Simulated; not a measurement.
# O4Mn4P4Te4, PBE +U: a self-consistent calculation at fixed positions

Program: an electronic-structure code (development build), plane waves with its own PAW datasets. The cell is a known structure type with other elements put in, at an estimated volume. It was generated, and needn't be a real material.

## Input

Lengths are in Å, energies in eV and positions fractional. Keys for the starting density, mixing and convergence are left out.

```yaml
crystal:
  lattice:
    - [4.00444596, 0.0, 9.10643603]
    - [0.0, 4.00444596, 0.0]
    - [4.00444596, 0.0, -9.10643603]
  atoms:
    - { symbol: O, position: [0.291715, 0.25, 0.958285] }
    - { symbol: O, position: [0.791715, 0.25, 0.458285] }
    - { symbol: O, position: [0.208285, 0.75, 0.541715] }
    - { symbol: O, position: [0.708285, 0.75, 0.041715] }
    - { symbol: Mn, position: [0.125, 0.75, 0.125] }
    - { symbol: Mn, position: [0.625, 0.75, 0.625] }
    - { symbol: Mn, position: [0.375, 0.25, 0.375] }
    - { symbol: Mn, position: [0.875, 0.25, 0.875] }
    - { symbol: P, position: [0.4472, 0.75, 0.3028] }
    - { symbol: P, position: [0.9472, 0.75, 0.8028] }
    - { symbol: P, position: [0.0528, 0.25, 0.1972] }
    - { symbol: P, position: [0.5528, 0.25, 0.6972] }
    - { symbol: Te, position: [0.375, 0.75, 0.875] }
    - { symbol: Te, position: [0.875, 0.75, 0.375] }
    - { symbol: Te, position: [0.125, 0.25, 0.625] }
    - { symbol: Te, position: [0.625, 0.25, 0.125] }
kpoints:
  mp_grid: { grid: [3, 5, 3], shift: [0.5, 0.5, 0.5] }
magnetization:
  spin_polarized: true
scf:
  occupations: { method: fermi_dirac, width: 0.0257 }
hamiltonian:
  pseudopotentials: { kind: paw }
  xc: pbe
  hubbard:
    projectors: all-electron-ortho-atomic
    sites: [{ species: Mn, l: d, u: 2.93, j: 0.82 }]
basis:
  ecutwfc: 420
```

## Result

- Free energy: -48786.6731 eV per cell, -3049.1671 eV per atom (its zero depends on the PAW datasets)
- Energy extrapolated to zero smearing: -48786.6605 eV per cell
- Valence electrons: 168
- k-points at the start of the run: 12
- Spin: collinear
- Total spin moment of the cell: about 14.4 μB

Electrons near each atom are the smooth valence density's integral over a sphere (radii in Å: O 0.95, Mn 1.40, P 1.39, Te 1.40). The spheres may overlap, only waves up to 11 Å⁻¹ are summed, and the values aren't ionic charges. The spin moments are the program's own, from other spheres that don't overlap.

| Atom | Electrons | Spin moment, μB |
|---|---|---|
| O 1 | 5.44 | 0.01 |
| O 2 | 5.44 | 0.01 |
| O 3 | 5.44 | 0.01 |
| O 4 | 5.44 | 0.01 |
| Mn 5 | 14.42 | 3.61 |
| Mn 6 | 14.42 | 3.61 |
| Mn 7 | 14.42 | 3.61 |
| Mn 8 | 14.42 | 3.61 |
| P 9 | 4.55 | -0.27 |
| P 10 | 4.55 | -0.27 |
| P 11 | 4.55 | -0.27 |
| P 12 | 4.55 | -0.27 |
| Te 13 | 14.00 | 0.01 |
| Te 14 | 14.00 | 0.01 |
| Te 15 | 14.00 | 0.01 |
| Te 16 | 14.00 | 0.01 |

Long-wave Fourier components of the smooth valence density, as its integral over the cell times exp(-iG·r), in electrons:

| h k l | d, Å | Re | Im |
|---|---|---|---|
| 1 0 -1 | 9.106 | -2.97 | 0.00 |
| 2 0 -2 | 4.553 | 84.8 | 0.00 |
| 0 0 2 | 3.666 | 9.35 | 0.00 |
| 1 1 -1 | 3.666 | -9.38 | 0.00 |
| 1 -1 -1 | 3.666 | 9.38 | 0.00 |
| 2 0 0 | 3.666 | -9.35 | 0.00 |
| 3 0 -3 | 3.035 | 15.3 | 0.00 |
| 1 0 -3 | 3.007 | -22.3 | 0.00 |
| 2 1 -2 | 3.007 | 22.3 | 0.00 |
| 2 -1 -2 | 3.007 | -22.3 | 0.00 |
| 3 0 -1 | 3.007 | 22.3 | 0.00 |
| 1 1 1 | 2.832 | 51.5 | 0.00 |
| 1 -1 1 | 2.832 | -51.5 | 0.00 |
| 0 1 2 | 2.704 | 9.66 | 0.00 |

This state isn't known to be the ground state.
